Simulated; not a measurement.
# Cu2Al4O8, r2SCAN: a self-consistent calculation at fixed positions

Program: an electronic-structure code (development build), plane waves with its own PAW datasets. The cell is a known structure type with other elements put in, at an estimated volume. It was generated, and needn't be a real material.

## Input

Lengths are in Å, energies in eV and positions fractional. Keys for the starting density, mixing and convergence are left out.

```yaml
crystal:
  lattice:
    - [0.0, 4.02980738, 4.02980738]
    - [4.02980738, 0.0, 4.02980738]
    - [4.02980738, 4.02980738, 0.0]
  atoms:
    - { symbol: Cu, position: [0.0, 0.0, 0.0] }
    - { symbol: Cu, position: [0.25, 0.25, 0.25] }
    - { symbol: Al, position: [0.625, 0.625, 0.625] }
    - { symbol: Al, position: [0.125, 0.625, 0.625] }
    - { symbol: Al, position: [0.625, 0.625, 0.125] }
    - { symbol: Al, position: [0.625, 0.125, 0.625] }
    - { symbol: O, position: [0.3855, 0.3855, 0.3855] }
    - { symbol: O, position: [0.4065, 0.8645, 0.8645] }
    - { symbol: O, position: [0.3855, 0.3855, 0.8435] }
    - { symbol: O, position: [0.8645, 0.4065, 0.8645] }
    - { symbol: O, position: [0.8435, 0.3855, 0.3855] }
    - { symbol: O, position: [0.8645, 0.8645, 0.8645] }
    - { symbol: O, position: [0.3855, 0.8435, 0.3855] }
    - { symbol: O, position: [0.8645, 0.8645, 0.4065] }
kpoints:
  mp_grid: { grid: [4, 4, 4], shift: [0.0, 0.0, 0.0] }
magnetization:
  spin_polarized: false
scf:
  occupations: { method: fermi_dirac, width: 0.024 }
  lower_state_search: "off"
hamiltonian:
  pseudopotentials: { kind: paw }
  xc: r2scan
basis:
  ecutwfc: 500
```

## Result

- Free energy: -19986.2700 eV per cell, -1427.5907 eV per atom (its zero depends on the PAW datasets)
- Energy extrapolated to zero smearing: -19986.2603 eV per cell
- Valence electrons: 98
- k-points at the start of the run: 8
- Spin: not polarised

Electrons near each atom are the smooth valence density's integral over a sphere (radii in Å: Cu 1.40, Al 1.40, O 0.95). The spheres may overlap, only waves up to 11 Å⁻¹ are summed, and the values aren't ionic charges.

| Atom | Electrons |
|---|---|
| Cu 1 | 19.29 |
| Cu 2 | 19.29 |
| Al 3 | 3.61 |
| Al 4 | 3.61 |
| Al 5 | 3.61 |
| Al 6 | 3.61 |
| O 7 | 5.88 |
| O 8 | 5.88 |
| O 9 | 5.88 |
| O 10 | 5.88 |
| O 11 | 5.88 |
| O 12 | 5.88 |
| O 13 | 5.88 |
| O 14 | 5.88 |

Long-wave Fourier components of the smooth valence density, as its integral over the cell times exp(-iG·r), in electrons:

| h k l | d, Å | Re | Im |
|---|---|---|---|
| 0 0 1 | 4.653 | 11.7 | -11.7 |
| 0 1 0 | 4.653 | 11.7 | -11.7 |
| 1 0 0 | 4.653 | 11.7 | -11.7 |
| 1 1 1 | 4.653 | 11.7 | 11.7 |
| 0 1 -1 | 2.849 | 28.9 | 0.00 |
| 1 0 -1 | 2.849 | 28.9 | 0.00 |
| 1 1 2 | 2.849 | 28.9 | 0.00 |
| 1 2 1 | 2.849 | 28.9 | 0.00 |
| 1 -1 0 | 2.849 | 28.9 | 0.00 |
| 2 1 1 | 2.849 | 28.9 | 0.00 |
| 0 1 2 | 2.430 | 12.4 | 12.4 |
| 0 2 1 | 2.430 | 12.4 | 12.4 |
| 1 0 2 | 2.430 | 12.4 | 12.4 |
| 1 2 2 | 2.430 | 12.4 | -12.4 |

This state isn't known to be the ground state.
